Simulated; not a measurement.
# O10Mo2V2, a composed functional: a self-consistent calculation at fixed positions

Program: an electronic-structure code (development build), plane waves with its own PAW datasets. The cell matches entry 1535988 of the Crystallography Open Database, at 1.017 times its volume per atom.

## Input

Lengths are in Å, energies in eV and positions fractional. Keys for the starting density, mixing and convergence are left out.

```yaml
crystal:
  lattice:
    - [6.644928, 0.0, 0.0]
    - [0.0, 6.644928, 0.0]
    - [0.0, 0.0, 4.288562]
  atoms:
    - { symbol: O, position: [0.25, 0.25, 0.2327] }
    - { symbol: O, position: [0.75, 0.75, 0.7673] }
    - { symbol: O, position: [0.7034, 0.4623, 0.2597] }
    - { symbol: O, position: [0.0377, 0.7034, 0.2597] }
    - { symbol: O, position: [0.7966, 0.0377, 0.2597] }
    - { symbol: O, position: [0.4623, 0.7966, 0.2597] }
    - { symbol: O, position: [0.2966, 0.5377, 0.7403] }
    - { symbol: O, position: [0.9623, 0.2966, 0.7403] }
    - { symbol: O, position: [0.2034, 0.9623, 0.7403] }
    - { symbol: O, position: [0.5377, 0.2034, 0.7403] }
    - { symbol: Mo, position: [0.25, 0.75, 0.5] }
    - { symbol: Mo, position: [0.75, 0.25, 0.5] }
    - { symbol: V, position: [0.25, 0.25, 0.8395] }
    - { symbol: V, position: [0.75, 0.75, 0.1605] }
kpoints:
  mp_grid: { grid: [3, 3, 4], shift: [0.5, 0.5, 0.5] }
magnetization:
  spin_polarized: false
scf:
  occupations: { method: fermi_dirac }
  lower_state_search: "off"
hamiltonian:
  pseudopotentials: { kind: paw }
  xc:
    exchange: { pbe: { weight: 1.0, kappa: 1.042, mu: 0.1991 } }
    correlation: lda
basis:
  ecutwfc: 420
```

## Result

- Free energy: -21597.8100 eV per cell, -1542.7007 eV per atom (its zero depends on the PAW datasets)
- Energy extrapolated to zero smearing: -21597.7176 eV per cell
- Valence electrons: 114
- k-points at the start of the run: 6
- Spin: not polarised

Electrons near each atom are the smooth valence density's integral over a sphere (radii in Å: O 0.95, Mo 1.40, V 1.40). The spheres may overlap, only waves up to 11 Å⁻¹ are summed, and the values aren't ionic charges.

| Atom | Electrons |
|---|---|
| O 1 | 5.63 |
| O 2 | 5.63 |
| O 3 | 5.78 |
| O 4 | 5.78 |
| O 5 | 5.78 |
| O 6 | 5.78 |
| O 7 | 5.78 |
| O 8 | 5.78 |
| O 9 | 5.78 |
| O 10 | 5.78 |
| Mo 11 | 14.28 |
| Mo 12 | 14.28 |
| V 13 | 13.20 |
| V 14 | 13.20 |

Long-wave Fourier components of the smooth valence density, as its integral over the cell times exp(-iG·r), in electrons:

| h k l | d, Å | Re | Im |
|---|---|---|---|
| 1 1 0 | 4.699 | -0.97 | 0.00 |
| 1 -1 0 | 4.699 | 0.97 | 0.00 |
| 0 0 1 | 4.289 | -10.4 | 0.00 |
| 0 1 1 | 3.603 | 19.9 | 0.00 |
| 0 1 -1 | 3.603 | -19.9 | 0.00 |
| 1 0 1 | 3.603 | 19.9 | 0.00 |
| 1 0 -1 | 3.603 | -19.9 | 0.00 |
| 0 2 0 | 3.322 | -42.1 | 0.00 |
| 2 0 0 | 3.322 | -42.1 | 0.00 |
| 1 1 1 | 3.168 | -26.5 | 0.00 |
| 1 1 -1 | 3.168 | -26.5 | 0.00 |
| 1 -1 1 | 3.168 | 26.5 | 0.00 |
| 1 -1 -1 | 3.168 | 26.5 | 0.00 |
| 0 2 1 | 2.627 | 4.06 | 0.00 |

This state isn't known to be the ground state.
